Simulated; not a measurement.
# SmAu2I, r2SCANh: a self-consistent calculation at fixed positions

Program: an electronic-structure code (development build), plane waves with its own PAW datasets. The cell is a known structure type with other elements put in, then strained and with its atoms displaced. It was generated, and needn't be a real material.

## Input

Lengths are in Å, energies in eV and positions fractional. Keys for the starting density, mixing and convergence are left out.

```yaml
crystal:
  lattice:
    - [-0.013768, 3.775086, 3.774985]
    - [3.755224, -0.003096, 3.764314]
    - [3.753146, 3.762336, -0.001017]
  atoms:
    - { symbol: Sm, position: [0.496651, 0.514246, 0.517395], spin: 5.0 }
    - { symbol: Au, position: [0.238232, 0.251384, 0.269882], spin: 0.0 }
    - { symbol: Au, position: [0.756976, 0.738247, 0.754986], spin: 0.0 }
    - { symbol: I, position: [0.002149, 0.989375, 0.99335], spin: 0.0 }
kpoints:
  mp_grid: { grid: [3, 3, 3], shift: [0, 0, 0] }
magnetization:
  spin_polarized: true
scf:
  occupations: { method: fermi_dirac, width: 0.0502 }
hamiltonian:
  pseudopotentials: { kind: paw }
  xc: r2scanh
basis:
  ecutwfc: 500
```

## Result

The hybrid ran on the mesh above. Its free energy and density were then corrected to a 4×4×4 mesh, by adding the change that an r2SCAN run showed between the two meshes.

- Free energy: -42111.6024 eV per cell, -10527.9006 eV per atom (its zero depends on the PAW datasets)
- Valence electrons: 71
- k-points at the start of the run: 14
- Spin: collinear
- Total spin moment of the cell: about 5.5 μB

Electrons near each atom are the smooth valence density's integral over a sphere (radii in Å: Sm 1.40, Au 1.40, I 1.40). The spheres may overlap, only waves up to 11 Å⁻¹ are summed, and the values aren't ionic charges. The spin moments are the program's own, from other spheres that don't overlap.

| Atom | Electrons | Spin moment, μB |
|---|---|---|
| Sm 1 | 13.60 | 5.62 |
| Au 2 | 17.84 | -0.09 |
| Au 3 | 17.84 | -0.09 |
| I 4 | 15.03 | -0.17 |

Long-wave Fourier components of the smooth valence density, as its integral over the cell times exp(-iG·r), in electrons:

| h k l | d, Å | Re | Im |
|---|---|---|---|
| 1 0 0 | 4.364 | 3.30 | -0.39 |
| 0 1 0 | 4.348 | 0.31 | 1.85 |
| 0 0 1 | 4.345 | 0.19 | 1.90 |
| 1 1 1 | 4.343 | 2.53 | 3.23 |
| 1 0 1 | 3.770 | -5.50 | 1.15 |
| 1 1 0 | 3.770 | -5.50 | -1.43 |
| 0 1 1 | 3.761 | -5.64 | 0.44 |
| 2 1 1 | 2.669 | 37.7 | -0.79 |
| 1 -1 0 | 2.668 | 37.6 | -0.24 |
| 1 0 -1 | 2.667 | 37.5 | 2.45 |
| 0 1 -1 | 2.663 | 37.6 | 2.70 |
| 1 2 1 | 2.659 | 37.2 | -0.54 |
| 1 1 2 | 2.657 | 37.1 | -3.21 |
| 2 0 1 | 2.278 | 0.01 | 0.59 |

This state isn't known to be the ground state. A hybrid can settle in a wrong state on a partly filled d or f shell, so these values are doubtful.
